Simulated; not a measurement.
# F6TlRb3, PBEsol: a self-consistent calculation at fixed positions

Program: an electronic-structure code (development build), plane waves with its own PAW datasets. The cell is a known structure type with other elements put in, at an estimated volume. It was generated, and needn't be a real material.

## Input

Lengths are in Å, energies in eV and positions fractional. Keys for the starting density, mixing and convergence are left out.

```yaml
crystal:
  lattice:
    - [0.0, 6.779186, 0.0]
    - [6.779186, 0.0, 0.0]
    - [3.389593, 3.389593, -4.812323]
  atoms:
    - { symbol: F, position: [0.0, 0.29, 0.0] }
    - { symbol: F, position: [0.29, 0.0, 0.0] }
    - { symbol: F, position: [0.0, 0.71, 0.0] }
    - { symbol: F, position: [0.71, 0.0, 0.0] }
    - { symbol: Tl, position: [0.0, 0.0, 0.0] }
    - { symbol: F, position: [0.21, 0.21, 0.58] }
    - { symbol: F, position: [0.79, 0.79, 0.42] }
    - { symbol: Rb, position: [0.5, 0.5, 0.0] }
    - { symbol: Rb, position: [0.75, 0.25, 0.5] }
    - { symbol: Rb, position: [0.25, 0.75, 0.5] }
kpoints:
  mp_grid: { grid: [3, 3, 4], shift: [0.5, 0.5, 0.5] }
magnetization:
  spin_polarized: false
scf:
  occupations: { method: fermi_dirac }
  lower_state_search: "off"
hamiltonian:
  pseudopotentials: { kind: paw }
  xc: pbesol
basis:
  ecutwfc: 420
```

## Result

- Free energy: -25754.0417 eV per cell, -2575.4042 eV per atom (its zero depends on the PAW datasets)
- Energy extrapolated to zero smearing: -25754.0417 eV per cell
- Valence electrons: 82
- k-points at the start of the run: 12
- Spin: not polarised

Electrons near each atom are the smooth valence density's integral over a sphere (radii in Å: F 0.96, Tl 1.40, Rb 1.40). The spheres may overlap, only waves up to 11 Å⁻¹ are summed, and the values aren't ionic charges.

| Atom | Electrons |
|---|---|
| F 1 | 6.74 |
| F 2 | 6.74 |
| F 3 | 6.74 |
| F 4 | 6.74 |
| Tl 5 | 12.22 |
| F 6 | 6.72 |
| F 7 | 6.72 |
| Rb 8 | 7.43 |
| Rb 9 | 7.45 |
| Rb 10 | 7.45 |

Long-wave Fourier components of the smooth valence density, as its integral over the cell times exp(-iG·r), in electrons:

| h k l | d, Å | Re | Im |
|---|---|---|---|
| 0 1 0 | 5.542 | 16.9 | 0.00 |
| 0 1 1 | 5.542 | 16.9 | 0.00 |
| 1 0 0 | 5.542 | 16.9 | 0.00 |
| 1 0 1 | 5.542 | 16.9 | 0.00 |
| 0 0 1 | 4.812 | 18.0 | 0.00 |
| 1 1 1 | 4.794 | 9.79 | 0.00 |
| 1 -1 0 | 4.794 | 9.79 | 0.00 |
| 1 1 0 | 3.396 | 5.92 | 0.00 |
| 1 1 2 | 3.396 | 5.92 | 0.00 |
| 1 -1 1 | 3.396 | 5.92 | 0.00 |
| 1 -1 -1 | 3.396 | 5.92 | 0.00 |
| 0 2 1 | 3.390 | 35.5 | 0.00 |
| 2 0 1 | 3.390 | 35.5 | 0.00 |
| 0 1 2 | 2.900 | 3.38 | 0.00 |

This state isn't known to be the ground state.
